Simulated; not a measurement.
# Na3HY, r2SCAN: a self-consistent calculation at fixed positions

Program: an electronic-structure code (development build), plane waves with its own PAW datasets. The cell is a known structure type with other elements put in, at an estimated volume. It was generated, and needn't be a real material.

## Input

Lengths are in Å, energies in eV and positions fractional. Keys for the starting density, mixing and convergence are left out.

```yaml
crystal:
  lattice:
    - [4.492429, 0.0, 0.0]
    - [0.0, 4.492429, 0.0]
    - [0.0, 0.0, 4.492429]
  atoms:
    - { symbol: Na, position: [0.5, 0.0, 0.5] }
    - { symbol: Na, position: [0.0, 0.5, 0.5] }
    - { symbol: Na, position: [0.5, 0.5, 0.0] }
    - { symbol: H, position: [0.5, 0.5, 0.5] }
    - { symbol: "Y", position: [0.0, 0.0, 0.0] }
kpoints:
  mp_grid: { grid: [4, 4, 4], shift: [0.0, 0.0, 0.0] }
magnetization:
  spin_polarized: false
scf:
  occupations: { method: fermi_dirac }
  lower_state_search: "off"
hamiltonian:
  pseudopotentials: { kind: paw }
  xc: r2scan
basis:
  ecutwfc: 500
```

## Result

- Free energy: -8338.1684 eV per cell, -1667.6337 eV per atom (its zero depends on the PAW datasets)
- Energy extrapolated to zero smearing: -8338.1039 eV per cell
- Valence electrons: 39
- k-points at the start of the run: 10
- Spin: not polarised

Electrons near each atom are the smooth valence density's integral over a sphere (radii in Å: Na 1.40, H 0.66, Y 1.40). The spheres may overlap, only waves up to 11 Å⁻¹ are summed, and the values aren't ionic charges.

| Atom | Electrons |
|---|---|
| Na 1 | 8.49 |
| Na 2 | 8.49 |
| Na 3 | 8.49 |
| H 4 | 0.63 |
| Y 5 | 8.89 |

Long-wave Fourier components of the smooth valence density, as its integral over the cell times exp(-iG·r), in electrons:

| h k l | d, Å | Re | Im |
|---|---|---|---|
| 0 0 1 | 4.492 | -1.03 | 0.00 |
| 0 1 0 | 4.492 | -1.03 | 0.00 |
| 1 0 0 | 4.492 | -1.03 | 0.00 |
| 0 1 1 | 3.177 | -0.53 | 0.00 |
| 0 1 -1 | 3.177 | -0.53 | 0.00 |
| 1 0 1 | 3.177 | -0.53 | 0.00 |
| 1 0 -1 | 3.177 | -0.53 | 0.00 |
| 1 1 0 | 3.177 | -0.53 | 0.00 |
| 1 -1 0 | 3.177 | -0.53 | 0.00 |
| 1 1 1 | 2.594 | 22.1 | 0.00 |
| 1 1 -1 | 2.594 | 22.1 | 0.00 |
| 1 -1 1 | 2.594 | 22.1 | 0.00 |
| 1 -1 -1 | 2.594 | 22.1 | 0.00 |
| 0 0 2 | 2.246 | 21.7 | 0.00 |

This state isn't known to be the ground state.
